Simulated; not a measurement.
# K3TiF6, a composed functional: a self-consistent calculation at fixed positions

Program: an electronic-structure code (development build), plane waves with its own PAW datasets. The cell is a known structure type with other elements put in, then strained and with its atoms displaced. It was generated, and needn't be a real material.

## Input

Lengths are in Å, energies in eV and positions fractional. Keys for the starting density, mixing and convergence are left out.

```yaml
crystal:
  lattice:
    - [0.030776, 4.445477, 4.316813]
    - [4.638987, -0.154762, 4.502351]
    - [4.509687, 4.501716, -0.025462]
  atoms:
    - { symbol: K, position: [0.280449, 0.226223, 0.234306] }
    - { symbol: K, position: [0.732118, 0.750866, 0.745646] }
    - { symbol: Ti, position: [0.98301, 0.015454, 0.984495] }
    - { symbol: K, position: [0.515117, 0.484599, 0.538448] }
    - { symbol: F, position: [0.768889, 0.239265, 0.236433] }
    - { symbol: F, position: [0.176355, 0.80535, 0.229117] }
    - { symbol: F, position: [0.234968, 0.777236, 0.802711] }
    - { symbol: F, position: [0.773849, 0.219524, 0.790058] }
    - { symbol: F, position: [0.195875, 0.239171, 0.79134] }
    - { symbol: F, position: [0.766565, 0.789845, 0.219969] }
kpoints:
  mp_grid: { grid: [4, 4, 4], shift: [0.0, 0.0, 0.0] }
magnetization:
  spin_polarized: false
scf:
  occupations: { method: gaussian, width: 0.0722 }
  lower_state_search: "off"
hamiltonian:
  pseudopotentials: { kind: paw }
  xc: { exchange: { slater: 0.25, rpbe: 0.75 }, correlation: pbe }
basis:
  ecutwfc: 420
```

## Result

- Free energy: -11897.1521 eV per cell, -1189.7152 eV per atom (its zero depends on the PAW datasets)
- Energy extrapolated to zero smearing: -11897.1207 eV per cell
- Valence electrons: 81
- k-points at the start of the run: 36
- Spin: not polarised

Electrons near each atom are the smooth valence density's integral over a sphere (radii in Å: K 1.40, Ti 1.40, F 0.96). The spheres may overlap, only waves up to 11 Å⁻¹ are summed, and the values aren't ionic charges.

| Atom | Electrons |
|---|---|
| K 1 | 7.78 |
| K 2 | 7.78 |
| Ti 3 | 11.81 |
| K 4 | 7.95 |
| F 5 | 6.68 |
| F 6 | 6.70 |
| F 7 | 6.72 |
| F 8 | 6.77 |
| F 9 | 6.72 |
| F 10 | 6.72 |

Long-wave Fourier components of the smooth valence density, as its integral over the cell times exp(-iG·r), in electrons:

| h k l | d, Å | Re | Im |
|---|---|---|---|
| 0 1 0 | 5.389 | 10.8 | -2.08 |
| 0 0 1 | 5.188 | 11.3 | 1.93 |
| 1 1 1 | 5.148 | 11.1 | 2.12 |
| 1 0 0 | 5.097 | 8.57 | 2.69 |
| 0 1 1 | 4.556 | 16.1 | -4.04 |
| 1 0 1 | 4.546 | 16.5 | -2.45 |
| 1 1 0 | 4.417 | 16.3 | -0.46 |
| 1 -1 0 | 3.252 | 13.9 | -0.97 |
| 0 1 -1 | 3.244 | 13.9 | 2.04 |
| 1 2 1 | 3.228 | 13.6 | 4.07 |
| 1 1 2 | 3.186 | 13.6 | 3.85 |
| 1 0 -1 | 3.117 | 13.0 | -0.55 |
| 2 1 1 | 3.097 | 13.3 | -4.64 |
| 1 -1 1 | 2.796 | -5.00 | 3.14 |

This state isn't known to be the ground state.
